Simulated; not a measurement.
# Pu2B2, PBE +U with spin-orbit coupling: a self-consistent calculation at fixed positions

Program: an electronic-structure code (development build), plane waves with its own PAW datasets. The cell matches entry 1511305 of the Crystallography Open Database, at 1.007 times its volume per atom.

## Input

Lengths are in Å, energies in eV and positions fractional. Keys for the starting density, mixing and convergence are left out.

```yaml
crystal:
  lattice:
    - [0.0, 2.458061, 2.458061]
    - [4.916122, 0.0, 4.916122]
    - [2.458061, 2.458061, 0.0]
  atoms:
    - { symbol: Pu, position: [0.5, 0.25, 0.5], spin: 5, spin_axis: [-0.13821, -0.75204, -0.64446] }
    - { symbol: Pu, position: [0.5, 0.75, 0.5], spin: 5, spin_axis: [-0.13821, -0.75204, -0.64446] }
    - { symbol: B, position: [0.0, 0.0, 0.0] }
    - { symbol: B, position: [0.0, 0.5, 0.0] }
kpoints:
  mp_grid: { grid: [6, 3, 6], shift: [0.0, 0.5, 0.0] }
magnetization:
  noncollinear: true
  spin_orbit: true
scf:
  occupations: { method: fermi_dirac }
hamiltonian:
  pseudopotentials: { kind: paw_fr }
  xc: pbe
  hubbard:
    sites: [{ species: Pu, l: f, u_eff: 2.12 }]
    projectors: all-electron-ortho-atomic
basis:
  ecutwfc: 420
```

## Result

- Free energy: -30647.1693 eV per cell, -7661.7923 eV per atom (its zero depends on the PAW datasets)
- Energy extrapolated to zero smearing: -30647.1061 eV per cell
- Valence electrons: 38
- k-points at the start of the run: 108 (the crystal's symmetry wasn't imposed)
- Spin: spinor wavefunctions
- Total spin moment of the cell: about (0.0, 0.0, 0.0) μB

Electrons near each atom are the smooth valence density's integral over a sphere (radii in Å: Pu 1.40, B 1.15). The spheres may overlap, only waves up to 11 Å⁻¹ are summed, and the values aren't ionic charges. The spin moments are the program's own, under a smooth weight round each atom that overlaps its neighbours', so an atom can show some of a neighbour's spin and they needn't add up to the total.

| Atom | Electrons | Spin moment (x, y, z), μB |
|---|---|---|
| Pu 1 | 13.54 | 2.29, -1.52, 2.29 |
| Pu 2 | 13.54 | -2.29, 1.52, -2.30 |
| B 3 | 3.02 | 0.00, 0.00, 0.00 |
| B 4 | 3.02 | 0.00, 0.00, 0.00 |

Eigenvalues of the Hubbard occupation matrices (spin and orbital together):

- Pu 1 5f: 0.02 0.02 0.03 0.03 0.05 0.06 0.06 0.10 0.18 0.78 0.85 0.95 0.95 0.95
- Pu 2 5f: 0.02 0.02 0.03 0.03 0.05 0.06 0.06 0.10 0.18 0.78 0.85 0.95 0.95 0.95

Long-wave Fourier components of the smooth valence density, as the integral over the cell of the density times exp(-iG·r), in electrons:

| h k l | d, Å | Re | Im |
|---|---|---|---|
| 0 0 1 | 2.838 | -11.0 | 0.00 |
| 0 2 0 | 2.838 | -10.9 | 0.00 |
| 1 0 0 | 2.838 | -11.0 | 0.00 |
| 1 2 1 | 2.838 | -11.0 | 0.00 |
| 0 2 1 | 2.458 | 12.7 | 0.00 |
| 1 0 1 | 2.458 | 12.7 | 0.00 |
| 1 2 0 | 2.458 | 12.7 | 0.00 |
| 0 2 -1 | 1.738 | 4.72 | 0.00 |
| 1 0 -1 | 1.738 | 4.86 | 0.00 |
| 1 2 2 | 1.738 | 4.88 | 0.00 |
| 1 -2 0 | 1.738 | 4.72 | 0.00 |
| 1 4 1 | 1.738 | 4.69 | 0.00 |
| 2 2 1 | 1.738 | 4.88 | 0.00 |
| 0 2 2 | 1.482 | -2.14 | 0.00 |

This state isn't known to be the ground state. An open f shell has many self-consistent states, and a run often ends in a higher one.
